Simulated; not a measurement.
# K2Sc2S4, r2SCAN: a self-consistent calculation at fixed positions

Program: an electronic-structure code (development build), plane waves with its own PAW datasets. The cell is strained, with displaced atoms. It was generated, and needn't be a real material.

## Input

Lengths are in Å, energies in eV and positions fractional. Keys for the starting density, mixing and convergence are left out.

```yaml
crystal:
  lattice:
    - [5.544956, 3.28849, 0.077922]
    - [-1.813274, 3.227792, -0.010104]
    - [0.066097, -2.135862, 6.942104]
  atoms:
    - { symbol: K, position: [0.003527, 0.966564, 0.985159] }
    - { symbol: K, position: [0.462811, 0.520502, 0.992719] }
    - { symbol: Sc, position: [0.234583, 0.700543, 0.524683] }
    - { symbol: Sc, position: [0.793338, 0.223836, 0.487063] }
    - { symbol: S, position: [0.085422, 0.262089, 0.702736] }
    - { symbol: S, position: [0.647943, 0.862914, 0.688038] }
    - { symbol: S, position: [0.437041, 0.163543, 0.288252] }
    - { symbol: S, position: [0.862181, 0.666281, 0.342161] }
kpoints:
  mp_grid: { grid: [3, 5, 3], shift: [0.0, 0.5, 0.5] }
magnetization:
  spin_polarized: false
scf:
  occupations: { method: fermi_dirac }
  lower_state_search: "off"
hamiltonian:
  pseudopotentials: { kind: paw }
  xc: r2scan
basis:
  ecutwfc: 500
```

## Result

- Free energy: -11001.4077 eV per cell, -1375.1760 eV per atom (its zero depends on the PAW datasets)
- Energy extrapolated to zero smearing: -11001.4076 eV per cell
- Valence electrons: 64
- k-points at the start of the run: 23
- Spin: not polarised

Electrons near each atom are the smooth valence density's integral over a sphere (radii in Å: K 1.40, Sc 1.40, S 1.32). The spheres may overlap, only waves up to 11 Å⁻¹ are summed, and the values aren't ionic charges.

| Atom | Electrons |
|---|---|
| K 1 | 7.94 |
| K 2 | 7.95 |
| Sc 3 | 9.49 |
| Sc 4 | 10.36 |
| S 5 | 5.67 |
| S 6 | 5.45 |
| S 7 | 5.41 |
| S 8 | 5.76 |

Long-wave Fourier components of the smooth valence density, as its integral over the cell times exp(-iG·r), in electrons:

| h k l | d, Å | Re | Im |
|---|---|---|---|
| 0 0 1 | 6.948 | -11.2 | 2.16 |
| 1 0 0 | 6.392 | 3.39 | 1.29 |
| 1 0 -1 | 5.039 | -5.73 | -7.03 |
| 1 0 1 | 4.428 | -1.67 | -0.74 |
| 0 1 -1 | 3.582 | 1.91 | 0.01 |
| 0 1 0 | 3.571 | 1.05 | 0.79 |
| 0 0 2 | 3.474 | 15.3 | 0.98 |
| 1 0 -2 | 3.232 | 7.07 | -2.47 |
| 1 1 -1 | 3.201 | -1.95 | -1.87 |
| 2 0 0 | 3.196 | 0.26 | 3.96 |
| 1 -1 0 | 3.133 | 0.31 | 4.61 |
| 1 1 0 | 3.103 | 13.0 | 3.46 |
| 2 0 -1 | 3.057 | 11.4 | 0.56 |
| 1 -1 1 | 3.054 | 10.9 | -1.48 |

This state isn't known to be the ground state.
